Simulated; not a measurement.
# Cu4Sn2S6, r2SCAN: a self-consistent calculation at fixed positions

Program: an electronic-structure code (development build), plane waves with its own PAW datasets. The cell matches entry 7246217 of the Crystallography Open Database, at 1.021 times its volume per atom.

## Input

Lengths are in Å, energies in eV and positions fractional. Keys for the starting density, mixing and convergence are left out.

```yaml
crystal:
  lattice:
    - [3.35105181, 5.80227716, 0.0]
    - [3.35105181, -5.80227716, 0.0]
    - [2.23947186, 0.0, -6.31880262]
  atoms:
    - { symbol: Cu, position: [0.09265, 0.92633, 0.96022] }
    - { symbol: Cu, position: [0.92633, 0.09265, 0.46022] }
    - { symbol: Cu, position: [0.76648, 0.26154, 0.96062] }
    - { symbol: Cu, position: [0.26154, 0.76648, 0.46062] }
    - { symbol: Sn, position: [0.43115, 0.60183, 0.95794] }
    - { symbol: Sn, position: [0.60183, 0.43115, 0.45794] }
    - { symbol: S, position: [0.82424, 0.00336, 0.85078] }
    - { symbol: S, position: [0.00336, 0.82424, 0.35078] }
    - { symbol: S, position: [0.65247, 0.11665, 0.32748] }
    - { symbol: S, position: [0.11665, 0.65247, 0.82748] }
    - { symbol: S, position: [0.45628, 0.27532, 0.86354] }
    - { symbol: S, position: [0.27532, 0.45628, 0.36354] }
kpoints:
  mp_grid: { grid: [3, 3, 3], shift: [0.0, 0.0, 0.0] }
magnetization:
  spin_polarized: false
scf:
  occupations: { method: fermi_dirac, width: 0.0558 }
  lower_state_search: "off"
hamiltonian:
  pseudopotentials: { kind: paw }
  xc: r2scan
basis:
  ecutwfc: 500
```

## Result

- Free energy: -44041.6486 eV per cell, -3670.1374 eV per atom (its zero depends on the PAW datasets)
- Energy extrapolated to zero smearing: -44041.6408 eV per cell
- Valence electrons: 140
- k-points at the start of the run: 10
- Spin: not polarised

Electrons near each atom are the smooth valence density's integral over a sphere (radii in Å: Cu 1.40, Sn 1.40, S 1.32). The spheres may overlap, only waves up to 11 Å⁻¹ are summed, and the values aren't ionic charges.

| Atom | Electrons |
|---|---|
| Cu 1 | 18.78 |
| Cu 2 | 18.78 |
| Cu 3 | 18.84 |
| Cu 4 | 18.84 |
| Sn 5 | 12.21 |
| Sn 6 | 12.21 |
| S 7 | 5.45 |
| S 8 | 5.45 |
| S 9 | 5.41 |
| S 10 | 5.41 |
| S 11 | 5.44 |
| S 12 | 5.44 |

Long-wave Fourier components of the smooth valence density, as its integral over the cell times exp(-iG·r), in electrons:

| h k l | d, Å | Re | Im |
|---|---|---|---|
| 1 -1 0 | 5.802 | -7.62 | 0.00 |
| 0 1 0 | 5.548 | 13.5 | -0.85 |
| 1 0 0 | 5.548 | 13.5 | -0.85 |
| 0 1 1 | 4.951 | 1.22 | -7.78 |
| 1 0 1 | 4.951 | -1.22 | 7.78 |
| 1 -1 1 | 4.274 | 3.30 | -10.5 |
| 1 -1 -1 | 4.274 | -3.30 | -10.5 |
| 0 1 -1 | 3.669 | -1.19 | -6.53 |
| 1 0 -1 | 3.669 | 1.19 | 6.53 |
| 1 -2 0 | 3.299 | -2.22 | 1.07 |
| 2 -1 0 | 3.299 | -2.22 | -1.07 |
| 0 1 2 | 3.175 | 10.4 | 5.91 |
| 1 0 2 | 3.175 | 10.4 | 5.91 |
| 0 0 2 | 3.159 | 61.2 | 52.8 |

This state isn't known to be the ground state.
